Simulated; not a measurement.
# Ce4Fe4F12, a composed functional: a self-consistent calculation at fixed positions

Program: an electronic-structure code (development build), plane waves with its own PAW datasets. The cell is a slab in vacuum. It was generated, and needn't be a real material.

## Input

Lengths are in Å, energies in eV and positions fractional. Keys for the starting density, mixing and convergence are left out.

```yaml
crystal:
  lattice:
    - [5.53978, 0.0, 0.0]
    - [-2.649359, -4.905693, 0.0]
    - [0.0, 0.0, 21.816233]
  atoms:
    - { symbol: Ce, position: [0.802188, 0.181364, 0.028978] }
    - { symbol: Ce, position: [0.161905, 0.84122, 0.24383] }
    - { symbol: Ce, position: [0.481571, 0.53519, 0.130013] }
    - { symbol: Ce, position: [0.847059, 0.138374, 0.343942] }
    - { symbol: Fe, position: [0.137146, 0.874975, 0.080675] }
    - { symbol: Fe, position: [0.513689, 0.496662, 0.292337] }
    - { symbol: Fe, position: [0.836091, 0.196088, 0.191262] }
    - { symbol: Fe, position: [0.212946, 0.828224, 0.405112] }
    - { symbol: F, position: [0.982853, 0.006931, 0.133833] }
    - { symbol: F, position: [0.381046, 0.692368, 0.343874] }
    - { symbol: F, position: [0.297962, 0.698474, 0.029847] }
    - { symbol: F, position: [0.671359, 0.327782, 0.242171] }
    - { symbol: F, position: [0.464786, 0.039033, 0.126064] }
    - { symbol: F, position: [0.84008, 0.659322, 0.350568] }
    - { symbol: F, position: [0.315905, 0.226078, 0.019305] }
    - { symbol: F, position: [0.68509, 0.856223, 0.235585] }
    - { symbol: F, position: [0.826011, 0.729939, 0.033013] }
    - { symbol: F, position: [0.231927, 0.378864, 0.246727] }
    - { symbol: F, position: [0.980385, 0.496943, 0.142017] }
    - { symbol: F, position: [0.353619, 0.15168, 0.353859] }
kpoints:
  mp_grid: { grid: [4, 4, 1], shift: [0.5, 0.5, 0.0] }
magnetization:
  spin_polarized: false
scf:
  occupations: { method: fermi_dirac }
  lower_state_search: "off"
hamiltonian:
  pseudopotentials: { kind: paw }
  xc: { exchange: pbe, correlation: lda }
basis:
  ecutwfc: 420
```

## Result

- Free energy: -54413.0921 eV per cell, -2720.6546 eV per atom (its zero depends on the PAW datasets)
- Energy extrapolated to zero smearing: -54412.1288 eV per cell
- Valence electrons: 196
- k-points at the start of the run: 8
- Spin: not polarised

Electrons near each atom are the smooth valence density's integral over a sphere (radii in Å: Ce 1.40, Fe 1.40, F 0.96). The spheres may overlap, only waves up to 11 Å⁻¹ are summed, and the values aren't ionic charges.

| Atom | Electrons |
|---|---|
| Ce 1 | 9.27 |
| Ce 2 | 9.37 |
| Ce 3 | 9.33 |
| Ce 4 | 9.30 |
| Fe 5 | 16.81 |
| Fe 6 | 16.87 |
| Fe 7 | 16.68 |
| Fe 8 | 15.52 |
| F 9 | 6.83 |
| F 10 | 6.78 |
| F 11 | 6.72 |
| F 12 | 6.85 |
| F 13 | 6.78 |
| F 14 | 6.73 |
| F 15 | 6.68 |
| F 16 | 6.78 |
| F 17 | 6.76 |
| F 18 | 6.86 |
| F 19 | 6.79 |
| F 20 | 6.74 |

Long-wave Fourier components of the smooth valence density, as its integral over the cell times exp(-iG·r), in electrons:

| h k l | d, Å | Re | Im |
|---|---|---|---|
| 0 0 1 | 21.816 | 39.1 | -136 |
| 0 0 2 | 10.908 | -26.2 | -16.9 |
| 0 0 3 | 7.272 | 27.7 | -23.7 |
| 0 0 4 | 5.454 | -8.36 | -26.2 |
| 0 1 0 | 4.906 | 10.8 | 9.17 |
| 1 0 0 | 4.874 | 3.74 | -9.89 |
| 0 1 1 | 4.786 | 8.68 | -8.31 |
| 0 1 -1 | 4.786 | 6.44 | -5.77 |
| 1 -1 0 | 4.773 | -4.67 | -11.8 |
| 1 0 1 | 4.757 | 11.2 | 6.88 |
| 1 0 -1 | 4.757 | 10.8 | 3.54 |
| 1 -1 1 | 4.663 | -0.89 | 1.83 |
| 1 -1 -1 | 4.663 | 4.55 | 0.92 |
| 0 1 2 | 4.474 | 6.03 | 7.40 |

This state isn't known to be the ground state.
